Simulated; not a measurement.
# Se4Na6Sb2, r2SCAN: a self-consistent calculation at fixed positions

Program: an electronic-structure code (development build), plane waves with its own PAW datasets. The cell is a known structure type with other elements put in, at an estimated volume. It was generated, and needn't be a real material.

## Input

Lengths are in Å, energies in eV and positions fractional. Keys for the starting density, mixing and convergence are left out.

```yaml
crystal:
  lattice:
    - [3.946801, 2.278686, 5.754605]
    - [-3.946801, 2.278686, 5.754605]
    - [0.0, -4.557372, 5.754605]
  atoms:
    - { symbol: Se, position: [0.138, 0.138, 0.138] }
    - { symbol: Se, position: [0.362, 0.362, 0.362] }
    - { symbol: Se, position: [0.862, 0.862, 0.862] }
    - { symbol: Se, position: [0.638, 0.638, 0.638] }
    - { symbol: Na, position: [0.97, 0.53, 0.25] }
    - { symbol: Na, position: [0.25, 0.97, 0.53] }
    - { symbol: Na, position: [0.53, 0.25, 0.97] }
    - { symbol: Na, position: [0.03, 0.47, 0.75] }
    - { symbol: Na, position: [0.75, 0.03, 0.47] }
    - { symbol: Na, position: [0.47, 0.75, 0.03] }
    - { symbol: Sb, position: [0.0, 0.0, 0.0] }
    - { symbol: Sb, position: [0.5, 0.5, 0.5] }
kpoints:
  mp_grid: { grid: [3, 3, 3], shift: [0.5, 0.5, 0.5] }
magnetization:
  spin_polarized: false
scf:
  occupations: { method: fermi_dirac }
  lower_state_search: "off"
hamiltonian:
  pseudopotentials: { kind: paw }
  xc: r2scan
basis:
  ecutwfc: 500
```

## Result

- Free energy: -43848.2433 eV per cell, -3654.0203 eV per atom (its zero depends on the PAW datasets)
- Energy extrapolated to zero smearing: -43848.1014 eV per cell
- Valence electrons: 148
- k-points at the start of the run: 6
- Spin: not polarised

Electrons near each atom are the smooth valence density's integral over a sphere (radii in Å: Se 1.40, Na 1.40, Sb 1.40). The spheres may overlap, only waves up to 11 Å⁻¹ are summed, and the values aren't ionic charges.

| Atom | Electrons |
|---|---|
| Se 1 | 15.19 |
| Se 2 | 15.19 |
| Se 3 | 15.19 |
| Se 4 | 15.19 |
| Na 5 | 8.26 |
| Na 6 | 8.26 |
| Na 7 | 8.26 |
| Na 8 | 8.26 |
| Na 9 | 8.26 |
| Na 10 | 8.26 |
| Sb 11 | 13.34 |
| Sb 12 | 13.34 |

Long-wave Fourier components of the smooth valence density, as its integral over the cell times exp(-iG·r), in electrons:

| h k l | d, Å | Re | Im |
|---|---|---|---|
| 0 1 1 | 5.359 | 5.74 | 0.00 |
| 1 0 1 | 5.359 | 5.74 | 0.00 |
| 1 1 0 | 5.359 | 5.74 | 0.00 |
| 1 -1 0 | 3.947 | 53.2 | 0.00 |
| 0 1 -1 | 3.947 | 53.2 | 0.00 |
| 1 0 -1 | 3.947 | 53.2 | 0.00 |
| 1 1 2 | 3.650 | -16.8 | 0.00 |
| 1 2 1 | 3.650 | -16.8 | 0.00 |
| 2 1 1 | 3.650 | -16.8 | 0.00 |
| 0 1 2 | 3.255 | 32.0 | 0.00 |
| 1 0 2 | 3.255 | -32.0 | 0.00 |
| 0 2 1 | 3.255 | -32.0 | 0.00 |
| 2 0 1 | 3.255 | 32.0 | 0.00 |
| 1 2 0 | 3.255 | 32.0 | 0.00 |

This state isn't known to be the ground state.
